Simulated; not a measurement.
# OCH4, BLYP: a self-consistent calculation at fixed positions

Program: an electronic-structure code (development build), plane waves with its own PAW datasets. The system is an isolated atom, molecule or cluster in a periodic box.

## Input

Lengths are in Å, energies in eV and positions fractional. Keys for the starting density, mixing and convergence are left out.

```yaml
crystal:
  lattice:
    - [10.414064, 0.0, 0.0]
    - [0.0, 11.489242, 0.0]
    - [0.0, 0.0, 10.394802]
  atoms:
    - { symbol: O, position: [0.429039151, 0.438012356, 0.42766136] }
    - { symbol: C, position: [0.481520016, 0.54418823, 0.472482769] }
    - { symbol: H, position: [0.498544563, 0.383924516, 0.424346877] }
    - { symbol: H, position: [0.483595184, 0.54517074, 0.575653123] }
    - { symbol: H, position: [0.576438016, 0.55445221, 0.437672467] }
    - { symbol: H, position: [0.423561984, 0.616075484, 0.440941196] }
kpoints:
  mp_grid: { grid: [1, 1, 1], shift: [0.0, 0.0, 0.0] }
magnetization:
  spin_polarized: false
scf:
  occupations: { method: fixed }
  lower_state_search: "off"
hamiltonian:
  pseudopotentials: { kind: paw }
  xc: blyp
basis:
  ecutwfc: 420
```

## Result

- Free energy: -884.6652 eV per cell, -147.4442 eV per atom (its zero depends on the PAW datasets)
- Valence electrons: 14
- k-points at the start of the run: 1
- Spin: not polarised

Electrons near each atom are the smooth valence density's integral over a sphere (radii in Å: O 0.95, C 1.06, H 0.66). The spheres may overlap, only waves up to 11 Å⁻¹ are summed, and the values aren't ionic charges.

| Atom | Electrons |
|---|---|
| O 1 | 5.97 |
| C 2 | 4.84 |
| H 3 | 1.09 |
| H 4 | 0.92 |
| H 5 | 0.93 |
| H 6 | 0.91 |

Long-wave Fourier components of the smooth valence density, as its integral over the cell times exp(-iG·r), in electrons:

| h k l | d, Å | Re | Im |
|---|---|---|---|
| 0 1 0 | 11.489 | -12.4 | -0.61 |
| 1 0 0 | 10.414 | -12.6 | -3.24 |
| 0 0 1 | 10.395 | -12.5 | -3.96 |
| 1 1 0 | 7.716 | 10.5 | 3.32 |
| 1 -1 0 | 7.716 | 12.0 | 2.37 |
| 0 1 1 | 7.708 | 10.3 | 3.89 |
| 0 1 -1 | 7.708 | 11.9 | -3.05 |
| 1 0 1 | 7.357 | 10.1 | 6.33 |
| 1 0 -1 | 7.357 | 12.4 | -0.65 |
| 1 1 1 | 6.196 | -7.61 | -5.46 |
| 1 1 -1 | 6.196 | -11.2 | -0.14 |
| 1 -1 1 | 6.196 | -10.4 | -5.63 |
| 1 -1 -1 | 6.196 | -11.0 | 1.26 |
| 0 2 0 | 5.745 | 8.55 | 1.08 |

This state isn't known to be the ground state.
